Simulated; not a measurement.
# Rh4O8Mg2, a composed functional: a self-consistent calculation at fixed positions

Program: an electronic-structure code (development build), plane waves with its own PAW datasets. The cell is a known structure type with other elements put in, then strained and with its atoms displaced. It was generated, and needn't be a real material.

## Input

Lengths are in Å, energies in eV and positions fractional. Keys for the starting density, mixing and convergence are left out.

```yaml
crystal:
  lattice:
    - [-0.103189, 4.284303, 4.303327]
    - [4.416033, -0.12892, 4.329058]
    - [4.385623, 4.279624, -0.09851]
  atoms:
    - { symbol: Rh, position: [0.62572, 0.625293, 0.633635] }
    - { symbol: Rh, position: [0.118745, 0.630938, 0.635] }
    - { symbol: Rh, position: [0.613434, 0.614661, 0.13327] }
    - { symbol: Rh, position: [0.623028, 0.122831, 0.628852] }
    - { symbol: O, position: [0.387287, 0.377512, 0.368469] }
    - { symbol: O, position: [0.389134, 0.854421, 0.87448] }
    - { symbol: O, position: [0.373805, 0.382683, 0.862007] }
    - { symbol: O, position: [0.880297, 0.389815, 0.865758] }
    - { symbol: O, position: [0.857771, 0.38591, 0.381827] }
    - { symbol: O, position: [0.871266, 0.890136, 0.872763] }
    - { symbol: O, position: [0.389522, 0.856981, 0.380803] }
    - { symbol: O, position: [0.851858, 0.880672, 0.390028] }
    - { symbol: Mg, position: [0.006402, 0.977299, 0.990127] }
    - { symbol: Mg, position: [0.262038, 0.244481, 0.253685] }
kpoints:
  mp_grid: { grid: [4, 4, 4], shift: [0.0, 0.0, 0.5] }
magnetization:
  spin_polarized: false
scf:
  occupations: { method: fermi_dirac }
  lower_state_search: "off"
hamiltonian:
  pseudopotentials: { kind: paw }
  xc: { exchange: { rpbe: 0.57, rpw86: 0.43 }, correlation: pbe }
basis:
  ecutwfc: 420
```

## Result

- Free energy: -34126.6858 eV per cell, -2437.6204 eV per atom (its zero depends on the PAW datasets)
- Energy extrapolated to zero smearing: -34126.6739 eV per cell
- Valence electrons: 136
- k-points at the start of the run: 32
- Spin: not polarised

Electrons near each atom are the smooth valence density's integral over a sphere (radii in Å: Rh 1.40, O 0.95, Mg 1.40). The spheres may overlap, only waves up to 11 Å⁻¹ are summed, and the values aren't ionic charges.

| Atom | Electrons |
|---|---|
| Rh 1 | 16.30 |
| Rh 2 | 16.12 |
| Rh 3 | 16.21 |
| Rh 4 | 16.13 |
| O 5 | 5.67 |
| O 6 | 5.65 |
| O 7 | 5.63 |
| O 8 | 5.61 |
| O 9 | 5.61 |
| O 10 | 5.71 |
| O 11 | 5.63 |
| O 12 | 5.61 |
| Mg 13 | 10.26 |
| Mg 14 | 9.80 |

Long-wave Fourier components of the smooth valence density, as its integral over the cell times exp(-iG·r), in electrons:

| h k l | d, Å | Re | Im |
|---|---|---|---|
| 0 1 0 | 5.138 | -12.8 | 13.9 |
| 1 0 0 | 5.095 | -14.5 | 12.7 |
| 0 0 1 | 5.090 | -11.9 | 14.0 |
| 1 1 1 | 4.939 | -10.2 | -10.9 |
| 0 1 1 | 4.450 | -2.40 | 1.63 |
| 1 1 0 | 4.364 | 1.72 | 1.30 |
| 1 0 1 | 4.344 | 0.31 | 1.03 |
| 1 -1 0 | 3.157 | 14.5 | -0.69 |
| 1 0 -1 | 3.143 | 14.7 | -4.87 |
| 0 1 -1 | 3.124 | 14.6 | 0.18 |
| 1 2 1 | 3.089 | 13.9 | 4.68 |
| 1 1 2 | 3.062 | 14.1 | 0.08 |
| 2 1 1 | 3.035 | 13.9 | 3.16 |
| 1 -1 -1 | 2.701 | 20.3 | 20.4 |

This state isn't known to be the ground state.
